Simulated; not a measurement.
# Si2Mn2Tb, LDA +U with spin-orbit coupling: a self-consistent calculation at fixed positions

Program: an electronic-structure code (development build), plane waves with its own PAW datasets. The cell matches entry 1538710 of the Crystallography Open Database, at 0.986 times its volume per atom.

## Input

Lengths are in Å, energies in eV and positions fractional. Keys for the starting density, mixing and convergence are left out.

```yaml
crystal:
  lattice:
    - [0.0, 3.911255, 0.0]
    - [3.911255, 0.0, 0.0]
    - [1.955627, 1.955627, -5.209035]
  atoms:
    - { symbol: Si, position: [0.375, 0.375, 0.25] }
    - { symbol: Si, position: [0.625, 0.625, 0.75] }
    - { symbol: Mn, position: [0.75, 0.25, 0.5], spin: 4.5, spin_axis: [0.0, 1.0, 0.0] }
    - { symbol: Mn, position: [0.25, 0.75, 0.5], spin: 4.5, spin_axis: [0.0, 1.0, 0.0] }
    - { symbol: Tb, position: [0.0, 0.0, 0.0], spin: 6, spin_axis: [0.0, 1.0, 0.0] }
kpoints:
  mp_grid: { grid: [5, 5, 4], shift: [0.5, 0.5, 0.5] }
magnetization:
  noncollinear: true
  spin_orbit: true
scf:
  occupations: { method: fermi_dirac }
hamiltonian:
  pseudopotentials: { kind: paw_fr }
  xc: lda
  hubbard:
    projectors: all-electron-ortho-atomic
    sites:
      - { species: Mn, l: d, u_eff: 3.56 }
      - { species: Tb, l: f, u_eff: 5.96 }
basis:
  ecutwfc: 420
```

## Result

- Free energy: -18641.5135 eV per cell, -3728.3027 eV per atom (its zero depends on the PAW datasets)
- Energy extrapolated to zero smearing: -18641.4816 eV per cell
- Valence electrons: 57
- k-points at the start of the run: 100 (the crystal's symmetry wasn't imposed)
- Spin: spinor wavefunctions
- Total spin moment of the cell: about (-1.5, 0.1, 0.1) μB

Electrons near each atom are the smooth valence density's integral over a sphere (radii in Å: Si 1.40, Mn 1.40, Tb 1.40). The spheres may overlap, only waves up to 11 Å⁻¹ are summed, and the values aren't ionic charges. The spin moments are the program's own, under a smooth weight round each atom that overlaps its neighbours', so an atom can show some of a neighbour's spin and they needn't add up to the total.

| Atom | Electrons | Spin moment (x, y, z), μB |
|---|---|---|
| Si 1 | 3.82 | 0.01, 0.00, 0.00 |
| Si 2 | 3.82 | 0.01, 0.00, 0.00 |
| Mn 3 | 14.81 | 2.03, 0.70, 2.33 |
| Mn 4 | 14.81 | 2.36, -0.62, -2.02 |
| Tb 5 | 16.77 | -5.77, -0.02, -0.27 |

Eigenvalues of the Hubbard occupation matrices (spin and orbital together):

- Mn 3 3d: 0.15 0.17 0.23 0.24 0.26 0.93 0.93 0.93 0.94 0.94
- Mn 4 3d: 0.15 0.17 0.23 0.25 0.26 0.93 0.93 0.93 0.94 0.94
- Tb 5 4f: 0.00 0.00 0.00 0.01 0.01 0.01 1.00 1.00 1.00 1.00 1.00 1.00 1.00 1.00

Long-wave Fourier components of the smooth valence density, as its integral over the cell times exp(-iG·r), in electrons:

| h k l | d, Å | Re | Im |
|---|---|---|---|
| 0 0 1 | 5.209 | -10.6 | 0.00 |
| 0 1 0 | 3.662 | 10.7 | 0.00 |
| 1 0 0 | 3.662 | 10.7 | 0.00 |
| 0 1 1 | 3.662 | 10.7 | 0.00 |
| 1 0 1 | 3.662 | 10.7 | 0.00 |
| 1 -1 0 | 2.766 | -7.32 | 0.00 |
| 1 1 1 | 2.766 | -7.32 | 0.00 |
| 0 0 2 | 2.604 | 27.5 | 0.00 |
| 0 1 -1 | 2.597 | 11.1 | 0.00 |
| 1 0 -1 | 2.597 | 11.1 | 0.00 |
| 0 1 2 | 2.597 | 11.1 | 0.00 |
| 1 0 2 | 2.597 | 11.1 | 0.00 |
| 1 1 0 | 2.443 | 27.4 | 0.00 |
| 1 -1 1 | 2.443 | 27.4 | 0.00 |

This state isn't known to be the ground state. An open f shell has many self-consistent states, and a run often ends in a higher one.
